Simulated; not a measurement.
# BaGa2O5Cu, PBE +U: a self-consistent calculation at fixed positions

Program: an electronic-structure code (development build), plane waves with its own PAW datasets. The cell is a known structure type with other elements put in, at an estimated volume. It was generated, and needn't be a real material.

## Input

Lengths are in Å, energies in eV and positions fractional. Keys for the starting density, mixing and convergence are left out.

```yaml
crystal:
  lattice:
    - [3.481836, 4.920744, 0.0]
    - [3.481836, -4.920744, 0.0]
    - [0.45608, 0.0, -4.239646]
  atoms:
    - { symbol: Ba, position: [0.0, 0.0, 0.0] }
    - { symbol: Ga, position: [0.4879, 0.8705, 0.6] }
    - { symbol: Ga, position: [0.1295, 0.5121, 0.4] }
    - { symbol: O, position: [0.238, 0.762, 0.5] }
    - { symbol: O, position: [0.5411, 0.0853, 0.757] }
    - { symbol: O, position: [0.9147, 0.4589, 0.243] }
    - { symbol: O, position: [0.6666, 0.7608, 0.535] }
    - { symbol: O, position: [0.2392, 0.3334, 0.465] }
    - { symbol: Cu, position: [0.5898, 0.4102, 0.5], spin: 1.0 }
kpoints:
  mp_grid: { grid: [3, 3, 4], shift: [0.0, 0.0, 0.5] }
magnetization:
  spin_polarized: true
scf:
  occupations: { method: cold, width: 0.0411 }
hamiltonian:
  pseudopotentials: { kind: paw }
  xc: pbe
  hubbard:
    projectors: all-electron-ortho-atomic
    sites: [{ species: Cu, l: d, u_eff: 4.57 }]
    double_counting: amf
basis:
  ecutwfc: 420
```

## Result

- Free energy: -22966.1587 eV per cell, -2551.7954 eV per atom (its zero depends on the PAW datasets)
- Energy extrapolated to zero smearing: -22966.1587 eV per cell
- Valence electrons: 85
- k-points at the start of the run: 12
- Spin: collinear
- Total spin moment of the cell: about 1.0 μB

Electrons near each atom are the smooth valence density's integral over a sphere (radii in Å: Ba 1.40, Ga 1.40, O 0.95, Cu 1.40). The spheres may overlap, only waves up to 11 Å⁻¹ are summed, and the values aren't ionic charges. The spin moments are the program's own, from other spheres that don't overlap.

| Atom | Electrons | Spin moment, μB |
|---|---|---|
| Ba 1 | 7.27 | 0.00 |
| Ga 2 | 17.45 | 0.01 |
| Ga 3 | 17.45 | 0.01 |
| O 4 | 6.26 | 0.00 |
| O 5 | 6.03 | 0.03 |
| O 6 | 6.03 | 0.03 |
| O 7 | 6.03 | 0.04 |
| O 8 | 6.03 | 0.04 |
| Cu 9 | 18.39 | 0.76 |

Eigenvalues of the Hubbard occupation matrices (spin up; spin down):

- Cu 9 3d: 0.99 0.99 0.99 0.99 1.00; 0.25 0.99 0.99 1.00 1.00

Long-wave Fourier components of the smooth valence density, as its integral over the cell times exp(-iG·r), in electrons:

| h k l | d, Å | Re | Im |
|---|---|---|---|
| 0 1 0 | 5.663 | -13.8 | 1.82 |
| 1 0 0 | 5.663 | -13.8 | -1.82 |
| 1 -1 0 | 4.921 | -9.64 | 1.65 |
| 0 0 1 | 4.240 | -42.9 | 0.00 |
| 0 1 1 | 3.546 | 17.1 | 15.4 |
| 1 0 1 | 3.546 | 17.1 | -15.4 |
| 1 1 0 | 3.462 | -3.54 | 0.00 |
| 0 1 -1 | 3.260 | 24.8 | -22.6 |
| 1 0 -1 | 3.260 | 24.8 | 22.6 |
| 1 -1 1 | 3.212 | 5.15 | -1.43 |
| 1 -1 -1 | 3.212 | 5.15 | -1.43 |
| 1 -2 0 | 2.965 | 11.0 | 17.2 |
| 2 -1 0 | 2.965 | 11.0 | 17.2 |
| 1 1 1 | 2.834 | 3.42 | 0.00 |

This state isn't known to be the ground state.
